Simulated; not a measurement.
# C6Mo4Ho4, PBE: a self-consistent calculation at fixed positions

Program: an electronic-structure code (development build), plane waves with its own PAW datasets. The cell is strained, with displaced atoms. It was generated, and needn't be a real material.

## Input

Lengths are in Å, energies in eV and positions fractional. Keys for the starting density, mixing and convergence are left out.

```yaml
crystal:
  lattice:
    - [0.020053, 6.707254, -0.002471]
    - [5.857649, -1.659275, 0.02579]
    - [2.081144, 0.008253, -5.28891]
  atoms:
    - { symbol: C, position: [0.341396, 0.489055, 0.745699] }
    - { symbol: C, position: [0.857736, 0.448212, 0.75334] }
    - { symbol: C, position: [0.135764, 0.45486, 0.239616] }
    - { symbol: C, position: [0.621, 0.487418, 0.283812] }
    - { symbol: C, position: [0.973616, 0.002767, 0.039049] }
    - { symbol: C, position: [0.484081, 0.975831, 0.984904] }
    - { symbol: Mo, position: [0.062779, 0.330077, 0.646056] }
    - { symbol: Mo, position: [0.585531, 0.291102, 0.725008] }
    - { symbol: Mo, position: [0.382659, 0.727029, 0.316737] }
    - { symbol: Mo, position: [0.890912, 0.701507, 0.365619] }
    - { symbol: Ho, position: [0.204367, 0.786329, 0.820812] }
    - { symbol: Ho, position: [0.730793, 0.779016, 0.852711] }
    - { symbol: Ho, position: [0.30283, 0.210667, 0.238456] }
    - { symbol: Ho, position: [0.814182, 0.220534, 0.187016] }
kpoints:
  mp_grid: { grid: [3, 4, 4], shift: [0.0, 0.5, 0.5] }
magnetization:
  spin_polarized: false
scf:
  occupations: { method: fermi_dirac }
  lower_state_search: "off"
hamiltonian:
  pseudopotentials: { kind: paw }
  xc: pbe
basis:
  ecutwfc: 420
```

## Result

- Free energy: -66595.8259 eV per cell, -4756.8447 eV per atom (its zero depends on the PAW datasets)
- Energy extrapolated to zero smearing: -66594.5958 eV per cell
- Valence electrons: 164
- k-points at the start of the run: 24
- Spin: not polarised

Electrons near each atom are the smooth valence density's integral over a sphere (radii in Å: C 1.06, Mo 1.40, Ho 1.40). The spheres may overlap, only waves up to 11 Å⁻¹ are summed, and the values aren't ionic charges.

| Atom | Electrons |
|---|---|
| C 1 | 3.72 |
| C 2 | 4.28 |
| C 3 | 3.87 |
| C 4 | 3.71 |
| C 5 | 3.77 |
| C 6 | 4.09 |
| Mo 7 | 13.13 |
| Mo 8 | 13.23 |
| Mo 9 | 12.86 |
| Mo 10 | 12.89 |
| Ho 11 | 19.16 |
| Ho 12 | 19.12 |
| Ho 13 | 19.24 |
| Ho 14 | 19.25 |

Long-wave Fourier components of the smooth valence density, as the integral over the cell of the density times exp(-iG·r), in electrons:

| h k l | d, Å | Re | Im |
|---|---|---|---|
| 1 0 0 | 6.422 | 5.53 | 1.00 |
| 0 1 0 | 5.465 | -5.14 | -0.85 |
| 0 0 1 | 5.298 | 12.1 | -3.07 |
| 1 -1 0 | 4.922 | -4.78 | -1.70 |
| 0 1 1 | 4.762 | -7.14 | 1.58 |
| 1 0 1 | 4.320 | -6.84 | 8.71 |
| 1 -1 -1 | 4.146 | -5.75 | 7.15 |
| 1 0 -1 | 3.887 | 0.75 | 6.08 |
| 1 1 0 | 3.671 | -1.23 | -1.00 |
| 1 1 1 | 3.569 | 0.36 | 3.99 |
| 0 1 -1 | 3.259 | 38.1 | 9.09 |
| 1 -1 1 | 3.234 | 3.43 | -2.91 |
| 2 0 0 | 3.211 | -31.5 | 12.2 |
| 2 -1 0 | 3.201 | -8.76 | 15.0 |

This state isn't known to be the ground state. Spin polarisation was switched off, and a magnetic state may lie much lower.
